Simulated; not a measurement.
# Pt4As4Se4, a composed functional: a self-consistent calculation at fixed positions

Program: an electronic-structure code (development build), plane waves with its own PAW datasets. The cell is a known structure type with other elements put in, then strained and with its atoms displaced. It was generated, and needn't be a real material.

## Input

Lengths are in Å, energies in eV and positions fractional. Keys for the starting density, mixing and convergence are left out.

```yaml
crystal:
  lattice:
    - [6.193327, -0.027079, -0.01748]
    - [-0.027079, 6.270053, -0.066042]
    - [-0.01748, -0.066042, 5.98915]
  atoms:
    - { symbol: Pt, position: [0.016289, 0.984034, 0.959395] }
    - { symbol: Pt, position: [0.513816, 0.013274, 0.468814] }
    - { symbol: Pt, position: [0.515568, 0.529832, 0.997411] }
    - { symbol: Pt, position: [0.000207, 0.505785, 0.52076] }
    - { symbol: As, position: [0.604056, 0.585907, 0.635123] }
    - { symbol: As, position: [0.89071, 0.381341, 0.114723] }
    - { symbol: As, position: [0.166959, 0.871539, 0.42211] }
    - { symbol: As, position: [0.371626, 0.124929, 0.856484] }
    - { symbol: Se, position: [0.368941, 0.381052, 0.363715] }
    - { symbol: Se, position: [0.082508, 0.634093, 0.851306] }
    - { symbol: Se, position: [0.904114, 0.134864, 0.578628] }
    - { symbol: Se, position: [0.618385, 0.889564, 0.110175] }
kpoints:
  mp_grid: { grid: [3, 3, 3], shift: [0.0, 0.5, 0.0] }
magnetization:
  spin_polarized: false
scf:
  occupations: { method: fermi_dirac }
  lower_state_search: "off"
hamiltonian:
  pseudopotentials: { kind: paw }
  xc:
    exchange: { pbe: { weight: 1.0, kappa: 0.771, mu: 0.2323 } }
    correlation: lyp
basis:
  ecutwfc: 420
```

## Result

- Free energy: -91456.4240 eV per cell, -7621.3687 eV per atom (its zero depends on the PAW datasets)
- Energy extrapolated to zero smearing: -91456.3414 eV per cell
- Valence electrons: 196
- k-points at the start of the run: 14
- Spin: not polarised

Electrons near each atom are the smooth valence density's integral over a sphere (radii in Å: Pt 1.40, As 1.40, Se 1.40). The spheres may overlap, only waves up to 11 Å⁻¹ are summed, and the values aren't ionic charges.

| Atom | Electrons |
|---|---|
| Pt 1 | 17.11 |
| Pt 2 | 17.23 |
| Pt 3 | 17.18 |
| Pt 4 | 17.40 |
| As 5 | 14.21 |
| As 6 | 14.00 |
| As 7 | 14.16 |
| As 8 | 14.04 |
| Se 9 | 15.15 |
| Se 10 | 15.61 |
| Se 11 | 15.21 |
| Se 12 | 15.26 |

Long-wave Fourier components of the smooth valence density, as its integral over the cell times exp(-iG·r), in electrons:

| h k l | d, Å | Re | Im |
|---|---|---|---|
| 0 1 0 | 6.269 | -1.96 | 1.19 |
| 1 0 0 | 6.193 | 1.16 | -3.13 |
| 0 0 1 | 5.988 | -4.73 | 6.90 |
| 1 -1 0 | 4.425 | -3.05 | -3.74 |
| 1 1 0 | 4.386 | -1.00 | -4.24 |
| 0 1 -1 | 4.378 | 3.74 | 10.3 |
| 1 0 -1 | 4.318 | -4.17 | -5.71 |
| 1 0 1 | 4.292 | 0.05 | 18.1 |
| 0 1 1 | 4.284 | -5.23 | 5.39 |
| 1 -1 1 | 3.578 | 30.4 | 3.53 |
| 1 1 -1 | 3.572 | 6.20 | -8.77 |
| 1 -1 -1 | 3.540 | 7.58 | -6.10 |
| 1 1 1 | 3.506 | 8.40 | 2.38 |
| 0 2 0 | 3.134 | 49.5 | -3.45 |

This state isn't known to be the ground state.
